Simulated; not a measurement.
# K2Cd2Sb2F2, r2SCAN: a self-consistent calculation at fixed positions

Program: an electronic-structure code (development build), plane waves with its own PAW datasets. The cell is a known structure type with other elements put in, then strained and with its atoms displaced. It was generated, and needn't be a real material.

## Input

Lengths are in Å, energies in eV and positions fractional. Keys for the starting density, mixing and convergence are left out.

```yaml
crystal:
  lattice:
    - [4.594297, -0.058876, 0.009633]
    - [-0.058876, 4.679375, 0.031753]
    - [0.020489, 0.067539, 10.144599]
  atoms:
    - { symbol: K, position: [0.263259, 0.23211, 0.348115] }
    - { symbol: K, position: [0.734647, 0.757243, 0.628856] }
    - { symbol: Cd, position: [0.246112, 0.813112, 0.9921] }
    - { symbol: Cd, position: [0.793156, 0.269271, 0.011072] }
    - { symbol: Sb, position: [0.296686, 0.295567, 0.788931] }
    - { symbol: Sb, position: [0.733487, 0.762947, 0.196569] }
    - { symbol: F, position: [0.231018, 0.782887, 0.50262] }
    - { symbol: F, position: [0.756171, 0.238179, 0.501377] }
kpoints:
  mp_grid: { grid: [4, 4, 2], shift: [0.5, 0.0, 0.0] }
magnetization:
  spin_polarized: false
scf:
  occupations: { method: fermi_dirac }
  lower_state_search: "off"
hamiltonian:
  pseudopotentials: { kind: paw }
  xc: r2scan
basis:
  ecutwfc: 500
```

## Result

- Free energy: -34241.8689 eV per cell, -4280.2336 eV per atom (its zero depends on the PAW datasets)
- Energy extrapolated to zero smearing: -34241.7956 eV per cell
- Valence electrons: 102
- k-points at the start of the run: 16
- Spin: not polarised

Electrons near each atom are the smooth valence density's integral over a sphere (radii in Å: K 1.40, Cd 1.40, Sb 1.40, F 0.96). The spheres may overlap, only waves up to 11 Å⁻¹ are summed, and the values aren't ionic charges.

| Atom | Electrons |
|---|---|
| K 1 | 7.83 |
| K 2 | 7.86 |
| Cd 3 | 18.63 |
| Cd 4 | 18.63 |
| Sb 5 | 12.88 |
| Sb 6 | 12.96 |
| F 7 | 6.66 |
| F 8 | 6.66 |

Long-wave Fourier components of the smooth valence density, as its integral over the cell times exp(-iG·r), in electrons:

| h k l | d, Å | Re | Im |
|---|---|---|---|
| 0 0 1 | 10.144 | 21.7 | -0.61 |
| 0 0 2 | 5.072 | 24.7 | -3.27 |
| 0 1 0 | 4.678 | 4.99 | -0.75 |
| 1 0 0 | 4.593 | 0.12 | -0.10 |
| 0 1 1 | 4.270 | 10.5 | -4.49 |
| 0 1 -1 | 4.226 | -7.61 | 3.15 |
| 1 0 1 | 4.191 | 16.0 | -2.59 |
| 1 0 -1 | 4.177 | -9.52 | 2.01 |
| 0 1 2 | 3.462 | 25.5 | 0.43 |
| 0 1 -2 | 3.416 | -11.1 | 1.84 |
| 1 0 2 | 3.412 | 33.3 | 0.53 |
| 1 0 -2 | 3.397 | -16.0 | 2.78 |
| 0 0 3 | 3.381 | 11.4 | -0.28 |
| 1 -1 0 | 3.320 | -8.86 | -3.53 |

This state isn't known to be the ground state.
